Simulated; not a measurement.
# CsCrTe2S7, r2SCAN with spin-orbit coupling: a self-consistent calculation at fixed positions

Program: an electronic-structure code (development build), plane waves with its own PAW datasets. The cell is a known structure type with other elements put in, then strained and with its atoms displaced. It was generated, and needn't be a real material.

## Input

Lengths are in Å, energies in eV and positions fractional. Keys for the starting density, mixing and convergence are left out.

```yaml
crystal:
  lattice:
    - [4.553626, 5.04793, -0.004084]
    - [4.508111, -5.00699, 0.006131]
    - [0.937125, 0.011402, -7.058307]
  atoms:
    - { symbol: Cs, position: [0.898637, 0.096667, 0.978375] }
    - { symbol: Cr, position: [0.485764, 0.482812, 0.494908] }
    - { symbol: Te, position: [0.922816, 0.646887, 0.593266] }
    - { symbol: Te, position: [0.320158, 0.043995, 0.411766] }
    - { symbol: S, position: [0.69242, 0.658686, 0.775531] }
    - { symbol: S, position: [0.367572, 0.324703, 0.263071] }
    - { symbol: S, position: [0.889683, 0.510864, 0.33512] }
    - { symbol: S, position: [0.476645, 0.14159, 0.680567] }
    - { symbol: S, position: [0.168061, 0.542079, 0.716278] }
    - { symbol: S, position: [0.446414, 0.827247, 0.291241] }
    - { symbol: S, position: [0.01565, 0.005491, 0.505676] }
kpoints:
  mp_grid: { grid: [3, 3, 3], shift: [0.5, 0.5, 0.5] }
magnetization:
  noncollinear: true
  spin_orbit: true
scf:
  occupations: { method: cold, width: 0.0253 }
hamiltonian:
  pseudopotentials: { kind: paw_fr }
  xc: r2scan
basis:
  ecutwfc: 500
```

## Result

- Free energy: -29352.9030 eV per cell, -2668.4457 eV per atom (its zero depends on the PAW datasets)
- Energy extrapolated to zero smearing: -29352.9019 eV per cell
- Valence electrons: 97
- k-points at the start of the run: 14
- Spin: spinor wavefunctions, with every site's spin moment under 0.01 μB

Electrons near each atom are the smooth valence density's integral over a sphere (radii in Å: Cs 1.40, Cr 1.40, Te 1.40, S 1.32). The spheres may overlap, only waves up to 11 Å⁻¹ are summed, and the values aren't ionic charges.

| Atom | Electrons |
|---|---|
| Cs 1 | 6.67 |
| Cr 2 | 13.17 |
| Te 3 | 15.10 |
| Te 4 | 15.18 |
| S 5 | 5.80 |
| S 6 | 5.75 |
| S 7 | 5.46 |
| S 8 | 5.31 |
| S 9 | 5.56 |
| S 10 | 5.75 |
| S 11 | 5.68 |

Long-wave Fourier components of the smooth valence density, as its integral over the cell times exp(-iG·r), in electrons:

| h k l | d, Å | Re | Im |
|---|---|---|---|
| 0 0 1 | 7.059 | -41.6 | 1.41 |
| 1 0 0 | 6.728 | -4.44 | -6.32 |
| 0 1 0 | 6.670 | -6.46 | 3.69 |
| 1 0 1 | 5.133 | -3.80 | 21.7 |
| 0 1 1 | 5.099 | 0.74 | -15.9 |
| 1 -1 0 | 5.027 | 10.6 | -22.9 |
| 1 0 -1 | 4.644 | 19.0 | -0.34 |
| 0 1 -1 | 4.631 | 17.2 | 3.39 |
| 1 1 0 | 4.492 | -10.5 | -1.09 |
| 1 -1 1 | 4.099 | -6.26 | 26.0 |
| 1 -1 -1 | 4.091 | -6.42 | 24.7 |
| 1 1 1 | 4.037 | -4.07 | -1.37 |
| 1 1 -1 | 3.582 | 17.7 | 3.44 |
| 0 0 2 | 3.529 | 9.90 | 3.55 |

A later search on this cell and these settings reached a state 197 meV per atom lower, so the state above isn't the ground state.
